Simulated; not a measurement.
# MnF3K, a composed functional: a self-consistent calculation at fixed positions

Program: an electronic-structure code (development build), plane waves with its own PAW datasets. The cell is a slab in vacuum. It was generated, and needn't be a real material.

## Input

Lengths are in Å, energies in eV and positions fractional. Keys for the starting density, mixing and convergence are left out.

```yaml
crystal:
  lattice:
    - [4.271735, 0.0, 0.0]
    - [0.082569, 4.264061, 0.0]
    - [0.0, 0.0, 19.24375886]
  atoms:
    - { symbol: Mn, position: [0.520249, 0.502687, 0.55647645] }
    - { symbol: F, position: [0.537628, 0.505861, 0.44170165] }
    - { symbol: F, position: [0.027783, 0.478829, 0.55492094] }
    - { symbol: F, position: [0.511494, 0.004495, 0.55829835] }
    - { symbol: K, position: [0.006211, 0.024124, 0.454012] }
kpoints:
  mp_grid: { grid: [4, 4, 1], shift: [0.5, 0.5, 0.0] }
magnetization:
  spin_polarized: false
scf:
  occupations: { method: fermi_dirac, width: 0.0132 }
  lower_state_search: "off"
hamiltonian:
  pseudopotentials: { kind: paw }
  xc: { exchange: { b88: 0.23, rpw86: 0.77 }, correlation: pbe }
efield:
  axis: 3
  dipole_correction: true
basis:
  ecutwfc: 420
```

## Result

- Free energy: -7914.0834 eV per cell, -1582.8167 eV per atom (its zero depends on the PAW datasets)
- Energy extrapolated to zero smearing: -7914.0762 eV per cell
- Valence electrons: 45
- k-points at the start of the run: 8
- Spin: not polarised

Electrons near each atom are the smooth valence density's integral over a sphere (radii in Å: Mn 1.40, F 0.96, K 1.40). The spheres may overlap, only waves up to 11 Å⁻¹ are summed, and the values aren't ionic charges.

| Atom | Electrons |
|---|---|
| Mn 1 | 13.98 |
| F 2 | 6.63 |
| F 3 | 6.66 |
| F 4 | 6.66 |
| K 5 | 7.80 |

Long-wave Fourier components of the smooth valence density, as its integral over the cell times exp(-iG·r), in electrons:

| h k l | d, Å | Re | Im |
|---|---|---|---|
| 0 0 1 | 19.244 | -42.0 | 5.01 |
| 0 0 2 | 9.622 | 33.4 | -9.15 |
| 0 0 3 | 6.415 | -21.1 | 11.7 |
| 0 0 4 | 4.811 | 7.30 | -12.4 |
| 1 0 0 | 4.271 | -11.7 | 2.13 |
| 0 1 0 | 4.264 | -12.0 | -1.55 |
| 1 0 1 | 4.170 | 10.9 | -5.74 |
| 1 0 -1 | 4.170 | 10.6 | 1.81 |
| 0 1 1 | 4.163 | 11.1 | -1.96 |
| 0 1 -1 | 4.163 | 11.0 | 4.89 |
| 1 0 2 | 3.904 | -8.29 | 8.48 |
| 1 0 -2 | 3.904 | -7.74 | -5.46 |
| 0 1 2 | 3.898 | -8.67 | 5.18 |
| 0 1 -2 | 3.898 | -8.35 | -7.61 |

This state isn't known to be the ground state.
